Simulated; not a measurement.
# BrPd, r2SCAN: a self-consistent calculation at fixed positions

Program: an electronic-structure code (development build), plane waves with its own PAW datasets. The cell is a known structure type with other elements put in, at an estimated volume. It was generated, and needn't be a real material.

## Input

Lengths are in Å, energies in eV and positions fractional. Keys for the starting density, mixing and convergence are left out.

```yaml
crystal:
  lattice:
    - [3.531573, 0.0, 0.0]
    - [0.0, 3.531573, 0.0]
    - [0.0, 0.0, 3.531573]
  atoms:
    - { symbol: Br, position: [0.0, 0.0, 0.0] }
    - { symbol: Pd, position: [0.5, 0.5, 0.5] }
kpoints:
  mp_grid: { grid: [5, 5, 5], shift: [0.5, 0.5, 0.5] }
magnetization:
  spin_polarized: false
scf:
  occupations: { method: fermi_dirac }
  lower_state_search: "off"
hamiltonian:
  pseudopotentials: { kind: paw }
  xc: r2scan
basis:
  ecutwfc: 500
```

## Result

- Free energy: -9778.0546 eV per cell, -4889.0273 eV per atom (its zero depends on the PAW datasets)
- Energy extrapolated to zero smearing: -9778.0001 eV per cell
- Valence electrons: 25
- k-points at the start of the run: 10
- Spin: not polarised

Electrons near each atom are the smooth valence density's integral over a sphere (radii in Å: Br 1.40, Pd 1.40). The spheres may overlap, only waves up to 11 Å⁻¹ are summed, and the values aren't ionic charges.

| Atom | Electrons |
|---|---|
| Br 1 | 5.98 |
| Pd 2 | 16.86 |

Long-wave Fourier components of the smooth valence density, as its integral over the cell times exp(-iG·r), in electrons:

| h k l | d, Å | Re | Im |
|---|---|---|---|
| 0 0 1 | 3.532 | -9.37 | 0.00 |
| 0 1 0 | 3.532 | -9.37 | 0.00 |
| 1 0 0 | 3.532 | -9.37 | 0.00 |
| 0 1 1 | 2.497 | 11.7 | 0.00 |
| 0 1 -1 | 2.497 | 11.7 | 0.00 |
| 1 0 1 | 2.497 | 11.7 | 0.00 |
| 1 0 -1 | 2.497 | 11.7 | 0.00 |
| 1 1 0 | 2.497 | 11.7 | 0.00 |
| 1 -1 0 | 2.497 | 11.7 | 0.00 |
| 1 1 1 | 2.039 | -6.90 | 0.00 |
| 1 1 -1 | 2.039 | -6.90 | 0.00 |
| 1 -1 1 | 2.039 | -6.90 | 0.00 |
| 1 -1 -1 | 2.039 | -6.90 | 0.00 |
| 0 0 2 | 1.766 | 6.39 | 0.00 |

This state isn't known to be the ground state.
